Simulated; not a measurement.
# Hg2Cr4F8, r2SCAN: a self-consistent calculation at fixed positions

Program: an electronic-structure code (development build), plane waves with its own PAW datasets. The cell is a known structure type with other elements put in, at an estimated volume. It was generated, and needn't be a real material.

## Input

Lengths are in Å, energies in eV and positions fractional. Keys for the starting density, mixing and convergence are left out.

```yaml
crystal:
  lattice:
    - [0.0, 4.529007, 4.529007]
    - [4.529007, 0.0, 4.529007]
    - [4.529007, 4.529007, 0.0]
  atoms:
    - { symbol: Hg, position: [0.375, 0.375, 0.375] }
    - { symbol: Hg, position: [0.625, 0.625, 0.625] }
    - { symbol: Cr, position: [0.0, 0.0, 0.0] }
    - { symbol: Cr, position: [0.5, 0.0, 0.0] }
    - { symbol: Cr, position: [0.0, 0.0, 0.5] }
    - { symbol: Cr, position: [0.0, 0.5, 0.0] }
    - { symbol: F, position: [0.22968, 0.22968, 0.22968] }
    - { symbol: F, position: [0.18904, 0.77032, 0.77032] }
    - { symbol: F, position: [0.22968, 0.22968, 0.81096] }
    - { symbol: F, position: [0.77032, 0.18904, 0.77032] }
    - { symbol: F, position: [0.81096, 0.22968, 0.22968] }
    - { symbol: F, position: [0.77032, 0.77032, 0.77032] }
    - { symbol: F, position: [0.22968, 0.81096, 0.22968] }
    - { symbol: F, position: [0.77032, 0.77032, 0.18904] }
kpoints:
  mp_grid: { grid: [4, 4, 4], shift: [0.0, 0.0, 0.0] }
magnetization:
  spin_polarized: false
scf:
  occupations: { method: fermi_dirac, width: 0.0387 }
  lower_state_search: "off"
hamiltonian:
  pseudopotentials: { kind: paw }
  xc: r2scan
basis:
  ecutwfc: 500
```

## Result

- Free energy: -47655.2714 eV per cell, -3403.9480 eV per atom (its zero depends on the PAW datasets)
- Energy extrapolated to zero smearing: -47655.1973 eV per cell
- Valence electrons: 152
- k-points at the start of the run: 8
- Spin: not polarised

Electrons near each atom are the smooth valence density's integral over a sphere (radii in Å: Hg 1.40, Cr 1.40, F 0.96). The spheres may overlap, only waves up to 11 Å⁻¹ are summed, and the values aren't ionic charges.

| Atom | Electrons |
|---|---|
| Hg 1 | 18.63 |
| Hg 2 | 18.63 |
| Cr 3 | 13.32 |
| Cr 4 | 13.32 |
| Cr 5 | 13.32 |
| Cr 6 | 13.32 |
| F 7 | 6.78 |
| F 8 | 6.78 |
| F 9 | 6.78 |
| F 10 | 6.78 |
| F 11 | 6.78 |
| F 12 | 6.78 |
| F 13 | 6.78 |
| F 14 | 6.78 |

Long-wave Fourier components of the smooth valence density, as its integral over the cell times exp(-iG·r), in electrons:

| h k l | d, Å | Re | Im |
|---|---|---|---|
| 0 0 1 | 5.230 | 9.57 | 0.00 |
| 0 1 0 | 5.230 | 9.57 | 0.00 |
| 1 0 0 | 5.230 | 9.57 | 0.00 |
| 1 1 1 | 5.230 | -9.57 | 0.00 |
| 0 1 -1 | 3.203 | 29.4 | 0.00 |
| 1 0 -1 | 3.203 | 29.4 | 0.00 |
| 1 1 2 | 3.203 | -29.4 | 0.00 |
| 1 2 1 | 3.203 | -29.4 | 0.00 |
| 1 -1 0 | 3.203 | 29.4 | 0.00 |
| 2 1 1 | 3.203 | -29.4 | 0.00 |
| 0 1 2 | 2.731 | 31.0 | 0.00 |
| 0 2 1 | 2.731 | 31.0 | 0.00 |
| 1 0 2 | 2.731 | 31.0 | 0.00 |
| 1 1 -1 | 2.731 | -31.0 | 0.00 |

This state isn't known to be the ground state.
